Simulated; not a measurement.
# O8Na6Sb2, r2SCAN: a self-consistent calculation at fixed positions

Program: an electronic-structure code (development build), plane waves with its own PAW datasets. The cell is a slab in vacuum. It was generated, and needn't be a real material.

## Input

Lengths are in Å, energies in eV and positions fractional. Keys for the starting density, mixing and convergence are left out.

```yaml
crystal:
  lattice:
    - [9.329066, 0.0, 0.0]
    - [-1.075524, -5.698825, 0.0]
    - [0.0, 0.0, 20.28036553]
  atoms:
    - { symbol: O, position: [0.980327, 0.629267, 0.57778001] }
    - { symbol: O, position: [0.20506, 0.103157, 0.47174694] }
    - { symbol: O, position: [0.385396, 0.646581, 0.53355708] }
    - { symbol: O, position: [0.57019, 0.9989, 0.4397267] }
    - { symbol: Na, position: [0.114359, 0.376559, 0.53743511] }
    - { symbol: Na, position: [0.25138, 0.913813, 0.57934847] }
    - { symbol: Sb, position: [0.758634, 0.432899, 0.58087541] }
    - { symbol: Sb, position: [0.602607, 0.865251, 0.52573586] }
    - { symbol: O, position: [0.826122, 0.126813, 0.53798582] }
    - { symbol: O, position: [0.076538, 0.531035, 0.4191246] }
    - { symbol: O, position: [0.547623, 0.166645, 0.57627799] }
    - { symbol: O, position: [0.714349, 0.587533, 0.49642065] }
    - { symbol: Na, position: [0.815179, 0.284338, 0.43413454] }
    - { symbol: Na, position: [0.967132, 0.825067, 0.48352733] }
    - { symbol: Na, position: [0.458458, 0.342872, 0.48552448] }
    - { symbol: Na, position: [0.327111, 0.778107, 0.43696672] }
kpoints:
  mp_grid: { grid: [2, 3, 1], shift: [0.0, 0.5, 0.0] }
magnetization:
  spin_polarized: false
scf:
  occupations: { method: fermi_dirac, width: 0.0673 }
  lower_state_search: "off"
hamiltonian:
  pseudopotentials: { kind: paw }
  xc: r2scan
efield:
  axis: 3
  dipole_correction: true
basis:
  ecutwfc: 500
```

## Result

- Free energy: -26473.9945 eV per cell, -1654.6247 eV per atom (its zero depends on the PAW datasets)
- Energy extrapolated to zero smearing: -26473.8982 eV per cell
- Valence electrons: 132
- k-points at the start of the run: 4
- Spin: not polarised

Electrons near each atom are the smooth valence density's integral over a sphere (radii in Å: O 0.95, Na 1.40, Sb 1.40). The spheres may overlap, only waves up to 11 Å⁻¹ are summed, and the values aren't ionic charges.

| Atom | Electrons |
|---|---|
| O 1 | 5.55 |
| O 2 | 5.41 |
| O 3 | 5.56 |
| O 4 | 5.63 |
| Na 5 | 8.32 |
| Na 6 | 8.20 |
| Sb 7 | 13.07 |
| Sb 8 | 13.11 |
| O 9 | 5.56 |
| O 10 | 5.33 |
| O 11 | 5.57 |
| O 12 | 5.68 |
| Na 13 | 8.26 |
| Na 14 | 8.33 |
| Na 15 | 8.39 |
| Na 16 | 8.36 |

Long-wave Fourier components of the smooth valence density, as its integral over the cell times exp(-iG·r), in electrons:

| h k l | d, Å | Re | Im |
|---|---|---|---|
| 0 0 1 | 20.280 | -123 | 9.02 |
| 0 0 2 | 10.140 | 98.2 | -15.2 |
| 1 0 0 | 9.167 | -5.58 | 11.3 |
| 1 0 1 | 8.354 | 0.52 | -11.2 |
| 1 0 -1 | 8.354 | 11.4 | -9.39 |
| 1 0 2 | 6.800 | 2.32 | 9.03 |
| 1 0 -2 | 6.800 | -16.0 | 6.11 |
| 0 0 3 | 6.760 | -64.5 | 16.8 |
| 0 1 0 | 5.699 | -3.82 | 3.59 |
| 0 1 1 | 5.486 | 3.37 | -6.29 |
| 0 1 -1 | 5.486 | 2.10 | -1.15 |
| 1 0 3 | 5.441 | -2.52 | -5.81 |
| 1 0 -3 | 5.441 | 18.1 | -2.75 |
| 1 -1 0 | 5.301 | -27.4 | -5.89 |

This state isn't known to be the ground state.
